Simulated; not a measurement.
# Dy2Ir3Pd, PBE: a self-consistent calculation at fixed positions

Program: an electronic-structure code (development build), plane waves with its own PAW datasets. The cell is a crystal's, with a point defect. It was generated, and needn't be a real material.

## Input

Lengths are in Å, energies in eV and positions fractional. Keys for the starting density, mixing and convergence are left out.

```yaml
crystal:
  lattice:
    - [-0.001836, 3.726097, 3.713434]
    - [3.731543, -0.008923, 3.720521]
    - [3.731296, 3.732937, -0.008676]
  atoms:
    - { symbol: Dy, position: [0.018426, 0.986446, 0.98801] }
    - { symbol: Dy, position: [0.340026, 0.239191, 0.18358] }
    - { symbol: Ir, position: [0.679396, 0.544559, 0.617402] }
    - { symbol: Ir, position: [0.159108, 0.595042, 0.591722] }
    - { symbol: Ir, position: [0.634424, 0.594363, 0.091869] }
    - { symbol: Pd, position: [0.645063, 0.121524, 0.63311] }
kpoints:
  mp_grid: { grid: [4, 4, 4], shift: [0.5, 0.5, 0.5] }
magnetization:
  spin_polarized: false
scf:
  occupations: { method: fermi_dirac }
  lower_state_search: "off"
hamiltonian:
  pseudopotentials: { kind: paw }
  xc: pbe
basis:
  ecutwfc: 420
```

## Result

- Free energy: -63984.8419 eV per cell, -10664.1403 eV per atom (its zero depends on the PAW datasets)
- Energy extrapolated to zero smearing: -63984.1132 eV per cell
- Valence electrons: 109
- k-points at the start of the run: 32
- Spin: not polarised

Electrons near each atom are the smooth valence density's integral over a sphere (radii in Å: Dy 1.40, Ir 1.40, Pd 1.40). The spheres may overlap, only waves up to 11 Å⁻¹ are summed, and the values aren't ionic charges.

| Atom | Electrons |
|---|---|
| Dy 1 | 18.07 |
| Dy 2 | 18.17 |
| Ir 3 | 16.37 |
| Ir 4 | 16.17 |
| Ir 5 | 16.23 |
| Pd 6 | 17.84 |

Long-wave Fourier components of the smooth valence density, as its integral over the cell times exp(-iG·r), in electrons:

| h k l | d, Å | Re | Im |
|---|---|---|---|
| 0 1 0 | 4.312 | -7.02 | -6.08 |
| 0 0 1 | 4.312 | 2.65 | 6.34 |
| 1 0 0 | 4.301 | -8.87 | 6.90 |
| 1 1 1 | 4.299 | -0.66 | -3.77 |
| 1 0 1 | 3.734 | -7.43 | 0.65 |
| 0 1 1 | 3.732 | 8.11 | -1.19 |
| 1 1 0 | 3.721 | 7.02 | 8.24 |
| 0 1 -1 | 2.641 | 19.5 | -0.82 |
| 1 -1 0 | 2.640 | 16.2 | -12.7 |
| 1 1 2 | 2.639 | 24.5 | -0.43 |
| 1 0 -1 | 2.636 | 19.6 | -9.87 |
| 1 2 1 | 2.635 | 21.3 | 4.52 |
| 2 1 1 | 2.630 | 21.4 | -6.77 |
| 1 -1 1 | 2.254 | 21.1 | -22.1 |

This state isn't known to be the ground state.
